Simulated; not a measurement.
# K2OsBr6, r2SCAN: a self-consistent calculation at fixed positions

Program: an electronic-structure code (development build), plane waves with its own PAW datasets. The cell is a known structure type with other elements put in, then strained and with its atoms displaced. It was generated, and needn't be a real material.

## Input

Lengths are in Å, energies in eV and positions fractional. Keys for the starting density, mixing and convergence are left out.

```yaml
crystal:
  lattice:
    - [-0.025095, 5.119289, 5.143672]
    - [5.105435, -0.030961, 5.149538]
    - [5.172092, 5.191812, -0.097618]
  atoms:
    - { symbol: K, position: [0.250125, 0.25479, 0.239501] }
    - { symbol: K, position: [0.750378, 0.754756, 0.756131] }
    - { symbol: Os, position: [0.008212, 0.98131, 0.003462] }
    - { symbol: Br, position: [0.74887, 0.248898, 0.238993] }
    - { symbol: Br, position: [0.244313, 0.762305, 0.24906] }
    - { symbol: Br, position: [0.253022, 0.768563, 0.745519] }
    - { symbol: Br, position: [0.768713, 0.247221, 0.743749] }
    - { symbol: Br, position: [0.24182, 0.237961, 0.755966] }
    - { symbol: Br, position: [0.753946, 0.747368, 0.24396] }
kpoints:
  mp_grid: { grid: [3, 3, 3], shift: [0.5, 0.0, 0.5] }
magnetization:
  spin_polarized: false
scf:
  occupations: { method: fermi_dirac }
  lower_state_search: "off"
hamiltonian:
  pseudopotentials: { kind: paw }
  xc: r2scan
basis:
  ecutwfc: 500
```

## Result

- Free energy: -31248.7124 eV per cell, -3472.0792 eV per atom (its zero depends on the PAW datasets)
- Energy extrapolated to zero smearing: -31248.5701 eV per cell
- Valence electrons: 76
- k-points at the start of the run: 14
- Spin: not polarised

Electrons near each atom are the smooth valence density's integral over a sphere (radii in Å: K 1.40, Os 1.40, Br 1.40). The spheres may overlap, only waves up to 11 Å⁻¹ are summed, and the values aren't ionic charges.

| Atom | Electrons |
|---|---|
| K 1 | 7.78 |
| K 2 | 7.78 |
| Os 3 | 14.62 |
| Br 4 | 6.08 |
| Br 5 | 6.11 |
| Br 6 | 6.14 |
| Br 7 | 6.09 |
| Br 8 | 6.10 |
| Br 9 | 6.10 |

Long-wave Fourier components of the smooth valence density, as the integral over the cell of the density times exp(-iG·r), in electrons:

| h k l | d, Å | Re | Im |
|---|---|---|---|
| 0 0 1 | 6.064 | 14.9 | -0.26 |
| 0 1 0 | 5.960 | 15.0 | 1.45 |
| 1 0 0 | 5.952 | 14.7 | -0.67 |
| 1 1 1 | 5.913 | 14.3 | 0.58 |
| 1 1 0 | 5.194 | 9.22 | -0.69 |
| 1 0 1 | 5.170 | 9.24 | -0.35 |
| 0 1 1 | 5.151 | 9.22 | 1.94 |
| 0 1 -1 | 3.701 | 14.4 | 0.26 |
| 1 0 -1 | 3.690 | 14.5 | -0.66 |
| 1 1 2 | 3.663 | 14.4 | 0.56 |
| 1 -1 0 | 3.635 | 14.3 | -2.02 |
| 2 1 1 | 3.628 | 14.4 | -0.31 |
| 1 2 1 | 3.626 | 14.4 | 0.27 |
| 1 1 -1 | 3.163 | 7.63 | 0.86 |

This state isn't known to be the ground state.
